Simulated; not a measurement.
# Cu4F4, a composed functional: a self-consistent calculation at fixed positions

Program: an electronic-structure code (development build), plane waves with its own PAW datasets. The cell is a known structure type with other elements put in, at an estimated volume. It was generated, and needn't be a real material.

## Input

Lengths are in Å, energies in eV and positions fractional. Keys for the starting density, mixing and convergence are left out.

```yaml
crystal:
  lattice:
    - [3.36271396, 0.0, 0.0]
    - [-1.68135698, 2.91219743, 0.0]
    - [0.0, 0.0, 8.16200369]
  atoms:
    - { symbol: Cu, position: [0.0, 0.0, 0.0] }
    - { symbol: Cu, position: [0.0, 0.0, 0.5] }
    - { symbol: Cu, position: [0.3333, 0.6667, 0.25] }
    - { symbol: Cu, position: [0.6666, 0.3333, 0.75] }
    - { symbol: F, position: [0.3333, 0.6667, 0.8503] }
    - { symbol: F, position: [0.6666, 0.3333, 0.3503] }
    - { symbol: F, position: [0.3333, 0.6667, 0.6497] }
    - { symbol: F, position: [0.6667, 0.3334, 0.1497] }
kpoints:
  mp_grid: { grid: [6, 6, 3], shift: [0.0, 0.0, 0.0] }
magnetization:
  spin_polarized: false
scf:
  occupations: { method: fermi_dirac }
  lower_state_search: "off"
hamiltonian:
  pseudopotentials: { kind: paw }
  xc: { exchange: { rpw86: 0.12, rpbe: 0.88 }, correlation: lyp }
basis:
  ecutwfc: 420
```

## Result

- Free energy: -29769.7200 eV per cell, -3721.2150 eV per atom (its zero depends on the PAW datasets)
- Energy extrapolated to zero smearing: -29769.6626 eV per cell
- Valence electrons: 104
- k-points at the start of the run: 56
- Spin: not polarised

Electrons near each atom are the smooth valence density's integral over a sphere (radii in Å: Cu 1.40, F 0.96). The spheres may overlap, only waves up to 11 Å⁻¹ are summed, and the values aren't ionic charges.

| Atom | Electrons |
|---|---|
| Cu 1 | 18.28 |
| Cu 2 | 18.28 |
| Cu 3 | 18.66 |
| Cu 4 | 18.66 |
| F 5 | 6.82 |
| F 6 | 6.82 |
| F 7 | 6.82 |
| F 8 | 6.82 |

Long-wave Fourier components of the smooth valence density, as its integral over the cell times exp(-iG·r), in electrons:

| h k l | d, Å | Re | Im |
|---|---|---|---|
| 0 0 2 | 4.081 | -7.30 | 0.00 |
| 0 1 0 | 2.912 | 3.69 | 0.00 |
| 1 0 0 | 2.912 | 3.68 | -0.01 |
| 1 -1 0 | 2.912 | 3.67 | -0.01 |
| 0 1 1 | 2.743 | 9.85 | 0.00 |
| 0 1 -1 | 2.743 | -9.85 | 0.00 |
| 1 0 1 | 2.743 | -9.84 | 0.00 |
| 1 0 -1 | 2.743 | 9.84 | 0.01 |
| 1 -1 1 | 2.743 | 9.84 | 0.00 |
| 1 -1 -1 | 2.743 | -9.84 | 0.00 |
| 0 1 2 | 2.370 | 41.6 | 0.00 |
| 0 1 -2 | 2.370 | 41.6 | 0.00 |
| 1 0 2 | 2.370 | 41.6 | 0.00 |
| 1 0 -2 | 2.370 | 41.6 | 0.01 |

This state isn't known to be the ground state.
